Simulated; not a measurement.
# Cd2Sb4Se6Br4, PBEsol: a self-consistent calculation at fixed positions

Program: an electronic-structure code (development build), plane waves with its own PAW datasets. The cell is strained, with displaced atoms. It was generated, and needn't be a real material.

## Input

Lengths are in Å, energies in eV and positions fractional. Keys for the starting density, mixing and convergence are left out.

```yaml
crystal:
  lattice:
    - [-0.01987, 4.021073, 0.013122]
    - [10.03323, -2.062354, -0.319317]
    - [-4.093619, 1.998651, -10.231643]
  atoms:
    - { symbol: Cd, position: [0.345529, 0.154596, 0.457457] }
    - { symbol: Cd, position: [0.660051, 0.847802, 0.545671] }
    - { symbol: Sb, position: [0.036095, 0.30387, 0.219335] }
    - { symbol: Sb, position: [0.951423, 0.69062, 0.782091] }
    - { symbol: Sb, position: [0.704786, 0.322318, 0.913433] }
    - { symbol: Sb, position: [0.29098, 0.682767, 0.090526] }
    - { symbol: Se, position: [0.325942, 0.506199, 0.864007] }
    - { symbol: Se, position: [0.682218, 0.493059, 0.138191] }
    - { symbol: Se, position: [0.096493, 0.171445, 0.973348] }
    - { symbol: Se, position: [0.909222, 0.830668, 0.029887] }
    - { symbol: Se, position: [0.452737, 0.136773, 0.218063] }
    - { symbol: Se, position: [0.541511, 0.865434, 0.782365] }
    - { symbol: Br, position: [0.218994, 0.079858, 0.648313] }
    - { symbol: Br, position: [0.787099, 0.929323, 0.353107] }
    - { symbol: Br, position: [0.912452, 0.335645, 0.542773] }
    - { symbol: Br, position: [0.108641, 0.656962, 0.448745] }
kpoints:
  mp_grid: { grid: [5, 2, 2], shift: [0.5, 0.5, 0.5] }
magnetization:
  spin_polarized: false
scf:
  occupations: { method: fermi_dirac, width: 0.091 }
  lower_state_search: "off"
hamiltonian:
  pseudopotentials: { kind: paw }
  xc: pbesol
basis:
  ecutwfc: 420
```

## Result

- Free energy: -85498.5340 eV per cell, -5343.6584 eV per atom (its zero depends on the PAW datasets)
- Energy extrapolated to zero smearing: -85498.5339 eV per cell
- Valence electrons: 224
- k-points at the start of the run: 10
- Spin: not polarised

Electrons near each atom are the smooth valence density's integral over a sphere (radii in Å: Cd 1.40, Sb 1.40, Se 1.40, Br 1.40). The spheres may overlap, only waves up to 11 Å⁻¹ are summed, and the values aren't ionic charges.

| Atom | Electrons |
|---|---|
| Cd 1 | 18.81 |
| Cd 2 | 18.75 |
| Sb 3 | 13.05 |
| Sb 4 | 12.99 |
| Sb 5 | 13.04 |
| Sb 6 | 13.03 |
| Se 7 | 15.05 |
| Se 8 | 15.06 |
| Se 9 | 15.03 |
| Se 10 | 15.02 |
| Se 11 | 15.07 |
| Se 12 | 15.03 |
| Br 13 | 6.13 |
| Br 14 | 6.11 |
| Br 15 | 6.10 |
| Br 16 | 6.07 |

Long-wave Fourier components of the smooth valence density, as its integral over the cell times exp(-iG·r), in electrons:

| h k l | d, Å | Re | Im |
|---|---|---|---|
| 0 0 1 | 10.360 | 28.9 | -0.72 |
| 0 1 0 | 9.425 | 8.90 | -0.94 |
| 0 1 -1 | 8.581 | -2.70 | 0.52 |
| 0 1 1 | 6.023 | -61.8 | 0.50 |
| 0 1 -2 | 5.381 | -2.86 | 0.37 |
| 0 0 2 | 5.180 | 19.6 | -0.54 |
| 0 2 -1 | 4.978 | 18.1 | -0.16 |
| 0 2 0 | 4.713 | -33.8 | -0.13 |
| 0 2 -2 | 4.290 | -22.1 | -0.38 |
| 0 1 2 | 4.000 | 26.7 | -2.03 |
| 1 -1 1 | 3.920 | -12.1 | -0.40 |
| 1 0 0 | 3.910 | -7.99 | 0.00 |
| 1 -1 0 | 3.827 | 12.5 | -0.68 |
| 0 2 1 | 3.826 | -19.9 | 1.63 |

This state isn't known to be the ground state.
